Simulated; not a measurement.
# Ni2Y2In4, r2SCAN: a self-consistent calculation at fixed positions

Program: an electronic-structure code (development build), plane waves with its own PAW datasets. The cell is strained, with displaced atoms. It was generated, and needn't be a real material.

## Input

Lengths are in Å, energies in eV and positions fractional. Keys for the starting density, mixing and convergence are left out.

```yaml
crystal:
  lattice:
    - [4.436788, -0.050737, 0.014713]
    - [2.279652, -5.353487, 0.016276]
    - [-0.024889, 0.012497, -7.26906]
  atoms:
    - { symbol: Ni, position: [0.794033, 0.41842, 0.738811] }
    - { symbol: Ni, position: [0.2244, 0.577124, 0.261026] }
    - { symbol: "Y", position: [0.099054, 0.820287, 0.737934] }
    - { symbol: "Y", position: [0.948751, 0.160047, 0.251006] }
    - { symbol: In, position: [0.358275, 0.274251, 0.943514] }
    - { symbol: In, position: [0.667263, 0.683596, 0.435328] }
    - { symbol: In, position: [0.657076, 0.709758, 0.035382] }
    - { symbol: In, position: [0.357811, 0.301436, 0.549782] }
kpoints:
  mp_grid: { grid: [5, 4, 3], shift: [0.5, 0.5, 0.5] }
magnetization:
  spin_polarized: false
scf:
  occupations: { method: fermi_dirac }
  lower_state_search: "off"
hamiltonian:
  pseudopotentials: { kind: paw }
  xc: r2scan
basis:
  ecutwfc: 500
```

## Result

- Free energy: -41861.2053 eV per cell, -5232.6507 eV per atom (its zero depends on the PAW datasets)
- Energy extrapolated to zero smearing: -41861.1564 eV per cell
- Valence electrons: 110
- k-points at the start of the run: 30
- Spin: not polarised

Electrons near each atom are the smooth valence density's integral over a sphere (radii in Å: Ni 1.38, Y 1.40, In 1.40). The spheres may overlap, only waves up to 11 Å⁻¹ are summed, and the values aren't ionic charges.

| Atom | Electrons |
|---|---|
| Ni 1 | 17.64 |
| Ni 2 | 17.63 |
| Y 3 | 8.79 |
| Y 4 | 8.78 |
| In 5 | 11.55 |
| In 6 | 11.66 |
| In 7 | 11.57 |
| In 8 | 11.66 |

Long-wave Fourier components of the smooth valence density, as its integral over the cell times exp(-iG·r), in electrons:

| h k l | d, Å | Re | Im |
|---|---|---|---|
| 0 0 1 | 7.269 | -2.66 | 0.43 |
| 0 1 0 | 5.327 | -32.9 | -0.48 |
| 0 1 -1 | 4.303 | -9.54 | 0.31 |
| 0 1 1 | 4.290 | 18.5 | 0.39 |
| 1 1 0 | 4.129 | -3.45 | -1.09 |
| 1 0 0 | 4.062 | -2.88 | -0.88 |
| 0 0 2 | 3.635 | -14.2 | 2.30 |
| 1 1 -1 | 3.602 | -15.7 | -0.18 |
| 1 1 1 | 3.579 | 9.72 | -1.76 |
| 1 0 -1 | 3.553 | 12.6 | 0.54 |
| 1 0 1 | 3.539 | -15.6 | 0.51 |
| 0 1 -2 | 3.007 | 14.5 | 1.01 |
| 0 1 2 | 2.998 | 10.0 | -1.10 |
| 1 2 0 | 2.804 | 6.72 | 1.44 |

This state isn't known to be the ground state.
